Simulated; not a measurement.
# K2Sb2Sn2, r2SCAN0: a self-consistent calculation at fixed positions

Program: an electronic-structure code (development build), plane waves with its own PAW datasets. The cell is a known structure type with other elements put in, at an estimated volume. It was generated, and needn't be a real material.

## Input

Lengths are in Å, energies in eV and positions fractional. Keys for the starting density, mixing and convergence are left out.

```yaml
crystal:
  lattice:
    - [4.186328, 0.0, 0.0]
    - [-2.093164, 3.625471, 0.0]
    - [0.0, 0.0, 13.10523]
  atoms:
    - { symbol: K, position: [0.3333, 0.6667, 0.0] }
    - { symbol: K, position: [0.6666, 0.3333, 0.5] }
    - { symbol: Sb, position: [0.3333, 0.6667, 0.6709] }
    - { symbol: Sb, position: [0.6666, 0.3333, 0.1709] }
    - { symbol: Sn, position: [0.0, 0.0, 0.2742] }
    - { symbol: Sn, position: [0.0, 0.0, 0.7742] }
kpoints:
  mp_grid: { grid: [3, 3, 1], shift: [0, 0, 0] }
magnetization:
  spin_polarized: false
scf:
  occupations: { method: cold, width: 0.016 }
hamiltonian:
  pseudopotentials: { kind: paw }
  xc: r2scan0
basis:
  ecutwfc: 500
```

## Result

The hybrid ran on the mesh above. Its free energy and density were then corrected to a 5×5×2 mesh, by adding the change that an r2SCAN run showed between the two meshes.

- Free energy: -28162.1026 eV per cell, -4693.6838 eV per atom (its zero depends on the PAW datasets)
- Valence electrons: 76
- k-points at the start of the run: 4
- Spin: not polarised

Electrons near each atom are the smooth valence density's integral over a sphere (radii in Å: K 1.40, Sb 1.40, Sn 1.40). The spheres may overlap, only waves up to 11 Å⁻¹ are summed, and the values aren't ionic charges.

| Atom | Electrons |
|---|---|
| K 1 | 7.86 |
| K 2 | 7.86 |
| Sb 3 | 13.30 |
| Sb 4 | 13.30 |
| Sn 5 | 12.31 |
| Sn 6 | 12.31 |

Long-wave Fourier components of the smooth valence density, as its integral over the cell times exp(-iG·r), in electrons:

| h k l | d, Å | Re | Im |
|---|---|---|---|
| 0 0 2 | 6.553 | -22.5 | -14.8 |
| 0 1 0 | 3.626 | 2.85 | 0.00 |
| 1 0 0 | 3.626 | 2.84 | 0.00 |
| 1 -1 0 | 3.626 | 2.84 | 0.00 |
| 0 1 1 | 3.494 | -15.3 | 1.50 |
| 0 1 -1 | 3.494 | 15.3 | 1.50 |
| 1 0 1 | 3.494 | 15.3 | -1.50 |
| 1 0 -1 | 3.494 | -15.3 | -1.51 |
| 1 -1 1 | 3.494 | -15.3 | 1.50 |
| 1 -1 -1 | 3.494 | 15.3 | 1.51 |
| 0 0 4 | 3.276 | 17.1 | 7.25 |
| 0 1 2 | 3.172 | -16.5 | 13.1 |
| 0 1 -2 | 3.172 | -16.5 | -13.1 |
| 1 0 2 | 3.172 | -16.5 | 13.1 |

This state isn't known to be the ground state.
